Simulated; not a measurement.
# LaSr3Si2Mn2O12, a composed functional: a self-consistent calculation at fixed positions

Program: an electronic-structure code (development build), plane waves with its own PAW datasets. The cell is a crystal's, with a point defect. It was generated, and needn't be a real material.

## Input

Lengths are in Å, energies in eV and positions fractional. Keys for the starting density, mixing and convergence are left out.

```yaml
crystal:
  lattice:
    - [-2.74891, 8.271833, 4.008215]
    - [5.512294, -0.003639, 0.017454]
    - [2.741632, 2.749531, -3.997243]
  atoms:
    - { symbol: La, position: [0.12066, 0.718564, 0.630884] }
    - { symbol: Sr, position: [0.639387, 0.756331, 0.127295] }
    - { symbol: Sr, position: [0.375514, 0.26437, 0.872754] }
    - { symbol: Sr, position: [0.893934, 0.251987, 0.378662] }
    - { symbol: Si, position: [0.004249, 0.004556, 0.993062] }
    - { symbol: Si, position: [0.499708, 0.002163, 0.504463] }
    - { symbol: Mn, position: [0.254016, 0.486452, 0.258487] }
    - { symbol: Mn, position: [0.750994, 0.489961, 0.754208] }
    - { symbol: O, position: [0.393219, 0.754399, 0.854172] }
    - { symbol: O, position: [0.882706, 0.756761, 0.351673] }
    - { symbol: O, position: [0.103736, 0.216282, 0.670599] }
    - { symbol: O, position: [0.597026, 0.207373, 0.15594] }
    - { symbol: O, position: [0.133636, 0.264192, 0.08096] }
    - { symbol: O, position: [0.633488, 0.237968, 0.592491] }
    - { symbol: O, position: [0.13125, 0.77512, 0.086024] }
    - { symbol: O, position: [0.638415, 0.763227, 0.58585] }
    - { symbol: O, position: [0.392122, 0.779191, 0.343791] }
    - { symbol: O, position: [0.898031, 0.793548, 0.853226] }
    - { symbol: O, position: [0.389784, 0.284634, 0.320385] }
    - { symbol: O, position: [0.888423, 0.255426, 0.849866] }
kpoints:
  mp_grid: { grid: [2, 4, 4], shift: [0.5, 0.5, 0.0] }
magnetization:
  spin_polarized: false
scf:
  occupations: { method: fermi_dirac, width: 0.0319 }
  lower_state_search: "off"
hamiltonian:
  pseudopotentials: { kind: paw }
  xc: { exchange: { rpbe: 0.48, slater: 0.52 }, correlation: pbesol }
total_charge: -2
basis:
  ecutwfc: 420
```

## Result

- Free energy: -32246.4550 eV per cell, -1612.3228 eV per atom (its zero depends on the PAW datasets)
- Energy extrapolated to zero smearing: -32246.4174 eV per cell
- Valence electrons: 153
- k-points at the start of the run: 16
- Spin: not polarised

Electrons near each atom are the smooth valence density's integral over a sphere (radii in Å: La 1.40, Sr 1.40, Si 1.40, Mn 1.40, O 0.95). The spheres may overlap, only waves up to 11 Å⁻¹ are summed, and the values aren't ionic charges.

| Atom | Electrons |
|---|---|
| La 1 | 8.18 |
| Sr 2 | 8.09 |
| Sr 3 | 8.12 |
| Sr 4 | 8.11 |
| Si 5 | 5.79 |
| Si 6 | 5.09 |
| Mn 7 | 15.02 |
| Mn 8 | 14.81 |
| O 9 | 5.68 |
| O 10 | 5.67 |
| O 11 | 5.80 |
| O 12 | 5.70 |
| O 13 | 5.72 |
| O 14 | 5.71 |
| O 15 | 5.69 |
| O 16 | 5.66 |
| O 17 | 5.66 |
| O 18 | 5.73 |
| O 19 | 5.69 |
| O 20 | 5.72 |

Long-wave Fourier components of the smooth valence density, as its integral over the cell times exp(-iG·r), in electrons:

| h k l | d, Å | Re | Im |
|---|---|---|---|
| 1 0 0 | 9.091 | 1.47 | -0.41 |
| 0 0 1 | 4.805 | 1.44 | 0.30 |
| 1 -1 0 | 4.721 | 1.97 | 3.03 |
| 0 1 1 | 4.701 | 2.07 | -1.06 |
| 0 1 0 | 4.556 | -17.2 | -2.01 |
| 2 0 0 | 4.546 | -12.9 | 0.61 |
| 1 0 1 | 4.537 | -17.5 | 1.49 |
| 1 -1 -1 | 4.529 | -13.4 | 0.51 |
| 1 0 -1 | 4.009 | 22.6 | -13.1 |
| 2 -1 0 | 3.900 | 23.5 | -1.27 |
| 1 1 1 | 3.895 | 23.9 | 4.45 |
| 1 1 0 | 3.635 | -1.65 | 2.21 |
| 2 -1 -1 | 3.616 | -0.99 | -1.96 |
| 2 0 1 | 3.579 | 1.39 | 0.23 |

This state isn't known to be the ground state.
